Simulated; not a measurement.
# AsTe, r2SCAN: a self-consistent calculation at fixed positions

Program: an electronic-structure code (development build), plane waves with its own PAW datasets. The cell is a known structure type with other elements put in, then strained and with its atoms displaced. It was generated, and needn't be a real material.

## Input

Lengths are in Å, energies in eV and positions fractional. Keys for the starting density, mixing and convergence are left out.

```yaml
crystal:
  lattice:
    - [0.014207, 3.068681, 3.061279]
    - [3.074372, 0.012641, 3.062844]
    - [3.065563, 3.061437, 0.02145]
  atoms:
    - { symbol: As, position: [0.984581, 0.007152, 0.003651] }
    - { symbol: Te, position: [0.264952, 0.235188, 0.249983] }
kpoints:
  mp_grid: { grid: [5, 5, 5], shift: [0.0, 0.5, 0.0] }
magnetization:
  spin_polarized: false
scf:
  occupations: { method: fermi_dirac, width: 0.0109 }
  lower_state_search: "off"
hamiltonian:
  pseudopotentials: { kind: paw }
  xc: r2scan
basis:
  ecutwfc: 500
```

## Result

- Free energy: -11857.8071 eV per cell, -5928.9035 eV per atom (its zero depends on the PAW datasets)
- Energy extrapolated to zero smearing: -11857.8065 eV per cell
- Valence electrons: 31
- k-points at the start of the run: 63
- Spin: not polarised

Electrons near each atom are the smooth valence density's integral over a sphere (radii in Å: As 1.40, Te 1.40). The spheres may overlap, only waves up to 11 Å⁻¹ are summed, and the values aren't ionic charges.

| Atom | Electrons |
|---|---|
| As 1 | 14.09 |
| Te 2 | 14.18 |

Long-wave Fourier components of the smooth valence density, as its integral over the cell times exp(-iG·r), in electrons:

| h k l | d, Å | Re | Im |
|---|---|---|---|
| 1 1 1 | 3.549 | 11.1 | 11.0 |
| 0 1 0 | 3.530 | 12.0 | -11.0 |
| 1 0 0 | 3.527 | 9.99 | -9.48 |
| 0 0 1 | 3.516 | 11.0 | -10.8 |
| 0 1 1 | 3.063 | 0.66 | -1.60 |
| 1 0 1 | 3.059 | 0.66 | 1.67 |
| 1 1 0 | 3.051 | 0.63 | 0.54 |
| 1 2 1 | 2.170 | 14.4 | 0.49 |
| 2 1 1 | 2.167 | 14.3 | 0.34 |
| 1 1 2 | 2.166 | 14.4 | 0.04 |
| 1 -1 0 | 2.162 | 14.2 | -0.14 |
| 1 0 -1 | 2.154 | 14.2 | 0.30 |
| 0 1 -1 | 2.153 | 14.2 | 0.44 |
| 1 2 2 | 1.852 | 7.06 | -5.60 |

This state isn't known to be the ground state.
